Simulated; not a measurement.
# Rb2S2Te, PBE: a self-consistent calculation at fixed positions

Program: an electronic-structure code (development build), plane waves with its own PAW datasets. The cell is a known structure type with other elements put in, then strained and with its atoms displaced. It was generated, and needn't be a real material.

## Input

Lengths are in Å, energies in eV and positions fractional. Keys for the starting density, mixing and convergence are left out.

```yaml
crystal:
  lattice:
    - [4.963928, 0.016048, -0.005125]
    - [-2.468066, 4.328747, -0.005327]
    - [-0.008555, -0.015205, 8.302623]
  atoms:
    - { symbol: Rb, position: [0.345358, 0.670461, 0.271992] }
    - { symbol: Rb, position: [0.665729, 0.319308, 0.722844] }
    - { symbol: S, position: [0.311069, 0.661497, 0.629786] }
    - { symbol: S, position: [0.677994, 0.339566, 0.361693] }
    - { symbol: Te, position: [0.992768, 0.983694, 0.985164] }
kpoints:
  mp_grid: { grid: [4, 4, 2], shift: [0.5, 0.5, 0.0] }
magnetization:
  spin_polarized: false
scf:
  occupations: { method: fermi_dirac, width: 0.1378 }
  lower_state_search: "off"
hamiltonian:
  pseudopotentials: { kind: paw }
  xc: pbe
basis:
  ecutwfc: 420
```

## Result

- Free energy: -15317.7204 eV per cell, -3063.5441 eV per atom (its zero depends on the PAW datasets)
- Energy extrapolated to zero smearing: -15317.4282 eV per cell
- Valence electrons: 46
- k-points at the start of the run: 16
- Spin: not polarised

Electrons near each atom are the smooth valence density's integral over a sphere (radii in Å: Rb 1.40, S 1.32, Te 1.40). The spheres may overlap, only waves up to 11 Å⁻¹ are summed, and the values aren't ionic charges.

| Atom | Electrons |
|---|---|
| Rb 1 | 7.53 |
| Rb 2 | 7.54 |
| S 3 | 5.01 |
| S 4 | 5.01 |
| Te 5 | 13.90 |

Long-wave Fourier components of the smooth valence density, as its integral over the cell times exp(-iG·r), in electrons:

| h k l | d, Å | Re | Im |
|---|---|---|---|
| 0 0 1 | 8.303 | 4.95 | 1.14 |
| 0 1 0 | 4.337 | 2.25 | 1.07 |
| 1 0 0 | 4.320 | 2.32 | 0.66 |
| 1 -1 0 | 4.296 | 1.35 | -0.46 |
| 0 0 2 | 4.151 | -0.33 | 1.79 |
| 0 1 -1 | 3.850 | 9.61 | -0.25 |
| 0 1 1 | 3.838 | 19.2 | 2.64 |
| 1 0 -1 | 3.838 | 18.1 | -1.07 |
| 1 0 1 | 3.827 | 9.89 | 2.12 |
| 1 -1 1 | 3.816 | 19.3 | -0.20 |
| 1 -1 -1 | 3.816 | 9.96 | -0.91 |
| 0 1 -2 | 3.004 | 11.2 | -0.56 |
| 1 0 -2 | 2.999 | 16.3 | -1.55 |
| 0 1 2 | 2.993 | 14.9 | 2.97 |

This state isn't known to be the ground state.
